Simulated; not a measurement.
# Cu2O4Cr2, r2SCAN: a self-consistent calculation at fixed positions

Program: an electronic-structure code (development build), plane waves with its own PAW datasets. The cell matches entry 8104065 of the Crystallography Open Database, at 1.014 times its volume per atom.

## Input

Lengths are in Å, energies in eV and positions fractional. Keys for the starting density, mixing and convergence are left out.

```yaml
crystal:
  lattice:
    - [2.98828806, 0.0, 0.0]
    - [-1.49414403, 2.58793383, 0.0]
    - [0.0, 0.0, 11.4547693]
  atoms:
    - { symbol: Cu, position: [0.3333, 0.6667, 0.25], spin: 1.0 }
    - { symbol: Cu, position: [0.6666, 0.3333, 0.75], spin: -1.0 }
    - { symbol: O, position: [0.3333, 0.6667, 0.0881], spin: 0.0 }
    - { symbol: O, position: [0.6666, 0.3333, 0.5881], spin: 0.0 }
    - { symbol: O, position: [0.3333, 0.6667, 0.4119], spin: 0.0 }
    - { symbol: O, position: [0.6667, 0.3334, 0.9119], spin: 0.0 }
    - { symbol: Cr, position: [0.0, 0.0, 0.0], spin: 3.0 }
    - { symbol: Cr, position: [0.0, 0.0, 0.5], spin: -3.0 }
kpoints:
  mp_grid: { grid: [7, 7, 2], shift: [0.0, 0.0, 0.0] }
magnetization:
  spin_polarized: true
scf:
  occupations: { method: fermi_dirac }
hamiltonian:
  pseudopotentials: { kind: paw }
  xc: r2scan
total_charge: -2
basis:
  ecutwfc: 500
```

## Result

- Free energy: -22279.0266 eV per cell, -2784.8783 eV per atom (its zero depends on the PAW datasets)
- Energy extrapolated to zero smearing: -22278.9571 eV per cell
- Valence electrons: 92
- k-points at the start of the run: 50
- Spin: collinear
- Total spin moment of the cell: about 0.0 μB

Electrons near each atom are the smooth valence density's integral over a sphere (radii in Å: Cu 1.40, O 0.95, Cr 1.40). The spheres may overlap, only waves up to 11 Å⁻¹ are summed, and the values aren't ionic charges. The spin moments are the program's own, from other spheres that don't overlap.

| Atom | Electrons | Spin moment, μB |
|---|---|---|
| Cu 1 | 19.19 | 0.00 |
| Cu 2 | 19.19 | 0.00 |
| O 3 | 5.88 | 0.02 |
| O 4 | 5.87 | -0.02 |
| O 5 | 5.88 | -0.02 |
| O 6 | 5.88 | 0.02 |
| Cr 7 | 14.27 | 2.50 |
| Cr 8 | 14.27 | -2.50 |

Long-wave Fourier components of the smooth valence density, as its integral over the cell times exp(-iG·r), in electrons:

| h k l | d, Å | Re | Im |
|---|---|---|---|
| 0 0 2 | 5.727 | -0.60 | 0.00 |
| 0 0 4 | 2.864 | 36.6 | 0.00 |
| 0 1 0 | 2.588 | -4.62 | 0.00 |
| 1 0 0 | 2.588 | -4.63 | -0.01 |
| 1 -1 0 | 2.588 | -4.63 | -0.01 |
| 0 1 1 | 2.524 | 30.3 | 0.00 |
| 0 1 -1 | 2.524 | -30.3 | 0.00 |
| 1 0 1 | 2.524 | -30.3 | -0.01 |
| 1 0 -1 | 2.524 | 30.3 | 0.01 |
| 1 -1 1 | 2.524 | 30.3 | 0.01 |
| 1 -1 -1 | 2.524 | -30.3 | -0.01 |
| 0 1 2 | 2.358 | 25.2 | 0.00 |
| 0 1 -2 | 2.358 | 25.2 | 0.00 |
| 1 0 2 | 2.358 | 25.2 | 0.01 |

This state isn't known to be the ground state.
